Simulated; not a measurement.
# Co4O6, a composed functional +U: a self-consistent calculation at fixed positions

Program: an electronic-structure code (development build), plane waves with its own PAW datasets. The cell is a known structure type with other elements put in, at an estimated volume. It was generated, and needn't be a real material.

## Input

Lengths are in Å, energies in eV and positions fractional. Keys for the starting density, mixing and convergence are left out.

```yaml
crystal:
  lattice:
    - [2.244603, 3.887765, 0.0]
    - [-2.244603, 3.887765, 0.0]
    - [0.0, -2.59184, 4.163673]
  atoms:
    - { symbol: Co, position: [0.3447, 0.3447, 0.0341], spin: 3.0 }
    - { symbol: Co, position: [0.1553, 0.1553, 0.4659], spin: 3.0 }
    - { symbol: Co, position: [0.6553, 0.6553, 0.9659], spin: 3.0 }
    - { symbol: Co, position: [0.8447, 0.8447, 0.5341], spin: 3.0 }
    - { symbol: O, position: [0.5705, 0.9295, 0.75] }
    - { symbol: O, position: [0.25, 0.5705, 0.75] }
    - { symbol: O, position: [0.9295, 0.25, 0.75] }
    - { symbol: O, position: [0.4295, 0.0705, 0.25] }
    - { symbol: O, position: [0.75, 0.4295, 0.25] }
    - { symbol: O, position: [0.0705, 0.75, 0.25] }
kpoints:
  mp_grid: { grid: [5, 5, 4], shift: [0.0, 0.0, 0.0] }
magnetization:
  spin_polarized: true
scf:
  occupations: { method: fermi_dirac }
hamiltonian:
  pseudopotentials: { kind: paw }
  xc: { exchange: r2scan, correlation: pbesol }
  hubbard:
    projectors: all-electron-ortho-atomic
    sites: [{ species: Co, l: d, u: 4.95, j: 0.83 }]
basis:
  ecutwfc: 500
```

## Result

- Free energy: -23951.9400 eV per cell, -2395.1940 eV per atom (its zero depends on the PAW datasets)
- Energy extrapolated to zero smearing: -23951.9400 eV per cell
- Valence electrons: 104
- k-points at the start of the run: 51 (the crystal's symmetry wasn't imposed)
- Spin: collinear, with every site's spin moment under 0.01 μB

Electrons near each atom are the smooth valence density's integral over a sphere (radii in Å: Co 1.39, O 0.95). The spheres may overlap, only waves up to 11 Å⁻¹ are summed, and the values aren't ionic charges.

| Atom | Electrons |
|---|---|
| Co 1 | 19.20 |
| Co 2 | 19.20 |
| Co 3 | 19.20 |
| Co 4 | 19.20 |
| O 5 | 6.01 |
| O 6 | 6.01 |
| O 7 | 6.01 |
| O 8 | 6.01 |
| O 9 | 6.01 |
| O 10 | 6.01 |

Long-wave Fourier components of the smooth valence density, as its integral over the cell times exp(-iG·r), in electrons:

| h k l | d, Å | Re | Im |
|---|---|---|---|
| 1 1 0 | 3.300 | -20.6 | 0.00 |
| 0 1 -1 | 3.300 | -20.6 | 0.00 |
| 1 0 -1 | 3.300 | -20.6 | 0.00 |
| 0 1 1 | 2.435 | -30.8 | 0.00 |
| 1 0 1 | 2.435 | -30.8 | 0.00 |
| 1 1 -2 | 2.435 | -30.8 | 0.00 |
| 1 -1 0 | 2.245 | 31.4 | 0.00 |
| 1 2 -1 | 2.245 | 31.4 | 0.00 |
| 2 1 -1 | 2.245 | 31.4 | 0.00 |
| 0 0 2 | 2.082 | 16.6 | 0.00 |
| 1 2 0 | 1.976 | -15.6 | 0.00 |
| 2 1 0 | 1.976 | 15.6 | 0.00 |
| 1 -1 1 | 1.976 | -15.6 | 0.00 |
| 1 -1 -1 | 1.976 | 15.6 | 0.00 |

This state isn't known to be the ground state.
